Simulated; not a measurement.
# LiN6B3Eu4, PBE: a self-consistent calculation at fixed positions

Program: an electronic-structure code (development build), plane waves with its own PAW datasets. The cell is disordered. It was generated, and needn't be a real material.

## Input

Lengths are in Å, energies in eV and positions fractional. Keys for the starting density, mixing and convergence are left out.

```yaml
crystal:
  lattice:
    - [6.511465, -0.016259, -0.263375]
    - [-0.301306, 6.19933, -0.846691]
    - [-0.852495, 0.265222, 5.490282]
  atoms:
    - { symbol: Li, position: [0.233397, 0.602706, 0.931835] }
    - { symbol: "N", position: [0.991154, 0.824635, 0.948922] }
    - { symbol: "N", position: [0.459861, 0.166393, 0.676411] }
    - { symbol: "N", position: [0.192758, 0.874218, 0.217317] }
    - { symbol: "N", position: [0.630832, 0.631663, 0.003554] }
    - { symbol: "N", position: [0.188585, 0.198369, 0.736425] }
    - { symbol: "N", position: [0.058074, 0.768379, 0.442859] }
    - { symbol: B, position: [0.338923, 0.951419, 0.963753] }
    - { symbol: B, position: [0.84743, 0.959001, 0.68479] }
    - { symbol: B, position: [0.627555, 0.466463, 0.273508] }
    - { symbol: Eu, position: [0.212737, 0.289035, 0.29379] }
    - { symbol: Eu, position: [0.468206, 0.755189, 0.571138] }
    - { symbol: Eu, position: [0.818796, 0.383175, 0.727931] }
    - { symbol: Eu, position: [0.736855, 0.02006, 0.206692] }
kpoints:
  mp_grid: { grid: [3, 3, 4], shift: [0.0, 0.0, 0.0] }
magnetization:
  spin_polarized: false
scf:
  occupations: { method: fermi_dirac }
  lower_state_search: "off"
hamiltonian:
  pseudopotentials: { kind: paw }
  xc: pbe
basis:
  ecutwfc: 420
```

## Result

- Free energy: -38005.2335 eV per cell, -2714.6595 eV per atom (its zero depends on the PAW datasets)
- Energy extrapolated to zero smearing: -38003.7004 eV per cell
- Valence electrons: 110
- k-points at the start of the run: 19
- Spin: not polarised

Electrons near each atom are the smooth valence density's integral over a sphere (radii in Å: Li 1.40, N 1.02, B 1.15, Eu 1.40). The spheres may overlap, only waves up to 11 Å⁻¹ are summed, and the values aren't ionic charges.

| Atom | Electrons |
|---|---|
| Li 1 | 2.89 |
| N 2 | 4.55 |
| N 3 | 4.47 |
| N 4 | 4.61 |
| N 5 | 4.53 |
| N 6 | 4.44 |
| N 7 | 4.40 |
| B 8 | 2.31 |
| B 9 | 2.38 |
| B 10 | 2.37 |
| Eu 11 | 14.73 |
| Eu 12 | 14.80 |
| Eu 13 | 14.74 |
| Eu 14 | 14.74 |

Long-wave Fourier components of the smooth valence density, as its integral over the cell times exp(-iG·r), in electrons:

| h k l | d, Å | Re | Im |
|---|---|---|---|
| 1 0 0 | 6.382 | -2.88 | 2.27 |
| 0 1 0 | 6.233 | 7.31 | -1.68 |
| 0 0 1 | 5.436 | -8.23 | -1.64 |
| 1 0 -1 | 4.612 | 16.0 | 10.6 |
| 1 -1 0 | 4.603 | 0.28 | 10.2 |
| 1 1 0 | 4.328 | -2.19 | -8.95 |
| 0 1 -1 | 4.291 | 4.21 | 13.4 |
| 0 1 1 | 3.927 | 1.27 | -13.0 |
| 1 0 1 | 3.785 | -0.54 | 4.01 |
| 1 1 -1 | 3.764 | -19.8 | 3.78 |
| 1 -1 -1 | 3.653 | -8.00 | 7.78 |
| 1 -1 1 | 3.387 | 14.6 | -19.1 |
| 2 0 0 | 3.191 | -15.5 | -2.31 |
| 0 2 0 | 3.116 | -14.3 | 11.3 |

This state isn't known to be the ground state.
